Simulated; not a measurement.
# Sm3Ge4Li4, a composed functional: a self-consistent calculation at fixed positions

Program: an electronic-structure code (development build), plane waves with its own PAW datasets. The cell is a crystal's, with a point defect. It was generated, and needn't be a real material.

## Input

Lengths are in Å, energies in eV and positions fractional. Keys for the starting density, mixing and convergence are left out.

```yaml
crystal:
  lattice:
    - [0.004599, 6.658863, 0.015324]
    - [4.225911, 0.002966, -0.017564]
    - [2.144438, 3.314494, -7.101756]
  atoms:
    - { symbol: Sm, position: [0.002731, 0.004213, 0.999912], spin: 5.0 }
    - { symbol: Ge, position: [0.383366, 0.851316, 0.254594] }
    - { symbol: Sm, position: [0.635734, 0.137545, 0.729933], spin: 5.0 }
    - { symbol: Ge, position: [0.681106, 0.489518, 0.999944] }
    - { symbol: Ge, position: [0.317225, 0.507368, 0.011149] }
    - { symbol: Sm, position: [0.210462, 0.219817, 0.565765], spin: -5.0 }
    - { symbol: Ge, position: [0.805522, 0.783065, 0.416877] }
    - { symbol: Li, position: [0.640931, 0.314687, 0.344358] }
    - { symbol: Li, position: [0.006895, 0.321321, 0.351432] }
    - { symbol: Li, position: [0.344899, 0.6886, 0.66695] }
    - { symbol: Li, position: [0.97275, 0.701664, 0.659391] }
kpoints:
  mp_grid: { grid: [3, 5, 3], shift: [0.0, 0.5, 0.5] }
magnetization:
  spin_polarized: true
scf:
  occupations: { method: fermi_dirac }
hamiltonian:
  pseudopotentials: { kind: paw }
  xc: { exchange: r2scan, correlation: pbesol }
basis:
  ecutwfc: 500
```

## Result

- Free energy: -42861.5273 eV per cell, -3896.5025 eV per atom (its zero depends on the PAW datasets)
- Energy extrapolated to zero smearing: -42861.3975 eV per cell
- Valence electrons: 116
- k-points at the start of the run: 23
- Spin: collinear
- Total spin moment of the cell: about 19.6 μB

Electrons near each atom are the smooth valence density's integral over a sphere (radii in Å: Sm 1.40, Ge 1.40, Li 1.40). The spheres may overlap, only waves up to 11 Å⁻¹ are summed, and the values aren't ionic charges. The spin moments are the program's own, from other spheres that don't overlap.

| Atom | Electrons | Spin moment, μB |
|---|---|---|
| Sm 1 | 13.81 | 5.62 |
| Ge 2 | 12.71 | 0.09 |
| Sm 3 | 13.85 | 5.64 |
| Ge 4 | 13.12 | -0.03 |
| Ge 5 | 13.10 | -0.03 |
| Sm 6 | 14.13 | 5.82 |
| Ge 7 | 13.12 | -0.09 |
| Li 8 | 3.04 | 0.03 |
| Li 9 | 3.18 | 0.02 |
| Li 10 | 3.09 | 0.17 |
| Li 11 | 3.23 | 0.15 |

Long-wave Fourier components of the smooth valence density, as its integral over the cell times exp(-iG·r), in electrons:

| h k l | d, Å | Re | Im |
|---|---|---|---|
| 0 0 1 | 7.100 | 7.79 | -0.57 |
| 1 0 0 | 6.040 | -5.50 | 0.61 |
| 1 0 1 | 6.018 | -8.71 | 0.26 |
| 0 1 1 | 4.059 | 5.89 | 1.95 |
| 0 1 0 | 4.041 | 3.54 | 0.45 |
| 1 0 -1 | 3.866 | 0.06 | -1.50 |
| 1 0 2 | 3.850 | 1.56 | 0.91 |
| 1 1 1 | 3.570 | 17.6 | -1.19 |
| 1 -1 0 | 3.566 | 14.8 | 0.88 |
| 0 0 2 | 3.550 | 19.8 | -1.27 |
| 2 0 1 | 3.329 | 30.4 | -2.89 |
| 1 -1 -1 | 3.199 | 0.35 | 1.50 |
| 1 1 2 | 3.196 | 4.25 | -1.53 |
| 1 1 0 | 3.184 | 5.90 | 0.40 |

This state isn't known to be the ground state. An open f shell has many self-consistent states, and a run often ends in a higher one.
